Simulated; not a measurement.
# Mn4In4Ho4, PBE: a self-consistent calculation at fixed positions

Program: an electronic-structure code (development build), plane waves with its own PAW datasets. The cell is a known structure type with other elements put in, then strained and with its atoms displaced. It was generated, and needn't be a real material.

## Input

Lengths are in Å, energies in eV and positions fractional. Keys for the starting density, mixing and convergence are left out.

```yaml
crystal:
  lattice:
    - [6.993106, -0.125125, -0.22186]
    - [-0.073064, 4.158906, 0.018459]
    - [-0.25663, 0.036565, 8.645875]
  atoms:
    - { symbol: Mn, position: [0.158901, 0.252658, 0.073761] }
    - { symbol: Mn, position: [0.369671, 0.745998, 0.570798] }
    - { symbol: Mn, position: [0.636256, 0.261091, 0.43929] }
    - { symbol: Mn, position: [0.856115, 0.765485, 0.927468] }
    - { symbol: In, position: [0.251626, 0.256598, 0.381007] }
    - { symbol: In, position: [0.24826, 0.720355, 0.879552] }
    - { symbol: In, position: [0.776612, 0.228039, 0.107432] }
    - { symbol: In, position: [0.755839, 0.755752, 0.626112] }
    - { symbol: Ho, position: [0.02234, 0.247148, 0.682617] }
    - { symbol: Ho, position: [0.47001, 0.76654, 0.175908] }
    - { symbol: Ho, position: [0.527996, 0.259782, 0.811942] }
    - { symbol: Ho, position: [0.968556, 0.741984, 0.314646] }
kpoints:
  mp_grid: { grid: [3, 4, 2], shift: [0.0, 0.0, 0.5] }
magnetization:
  spin_polarized: false
scf:
  occupations: { method: fermi_dirac }
  lower_state_search: "off"
hamiltonian:
  pseudopotentials: { kind: paw }
  xc: pbe
basis:
  ecutwfc: 420
```

## Result

- Free energy: -83249.8731 eV per cell, -6937.4894 eV per atom (its zero depends on the PAW datasets)
- Energy extrapolated to zero smearing: -83248.3296 eV per cell
- Valence electrons: 196
- k-points at the start of the run: 12
- Spin: not polarised

Electrons near each atom are the smooth valence density's integral over a sphere (radii in Å: Mn 1.40, In 1.40, Ho 1.40). The spheres may overlap, only waves up to 11 Å⁻¹ are summed, and the values aren't ionic charges.

| Atom | Electrons |
|---|---|
| Mn 1 | 14.31 |
| Mn 2 | 14.26 |
| Mn 3 | 14.23 |
| Mn 4 | 14.33 |
| In 5 | 11.77 |
| In 6 | 11.77 |
| In 7 | 11.76 |
| In 8 | 11.84 |
| Ho 9 | 19.04 |
| Ho 10 | 18.99 |
| Ho 11 | 19.03 |
| Ho 12 | 19.01 |

Long-wave Fourier components of the smooth valence density, as its integral over the cell times exp(-iG·r), in electrons:

| h k l | d, Å | Re | Im |
|---|---|---|---|
| 0 0 1 | 8.633 | 0.77 | 2.36 |
| 1 0 0 | 6.980 | -0.04 | 0.25 |
| 1 0 -1 | 5.598 | 5.55 | 0.48 |
| 1 0 1 | 5.273 | -0.49 | -2.55 |
| 0 0 2 | 4.317 | -8.80 | -3.05 |
| 0 1 0 | 4.157 | -0.54 | -0.19 |
| 1 0 -2 | 3.776 | -2.35 | -0.29 |
| 0 1 1 | 3.756 | 14.7 | -0.69 |
| 0 1 -1 | 3.735 | -10.2 | 3.34 |
| 1 -1 0 | 3.628 | 1.97 | 4.05 |
| 1 0 2 | 3.575 | -3.41 | 1.31 |
| 1 1 0 | 3.518 | -1.12 | 2.99 |
| 2 0 0 | 3.490 | 12.4 | 6.20 |
| 1 -1 -1 | 3.391 | 3.38 | 2.34 |

This state isn't known to be the ground state.
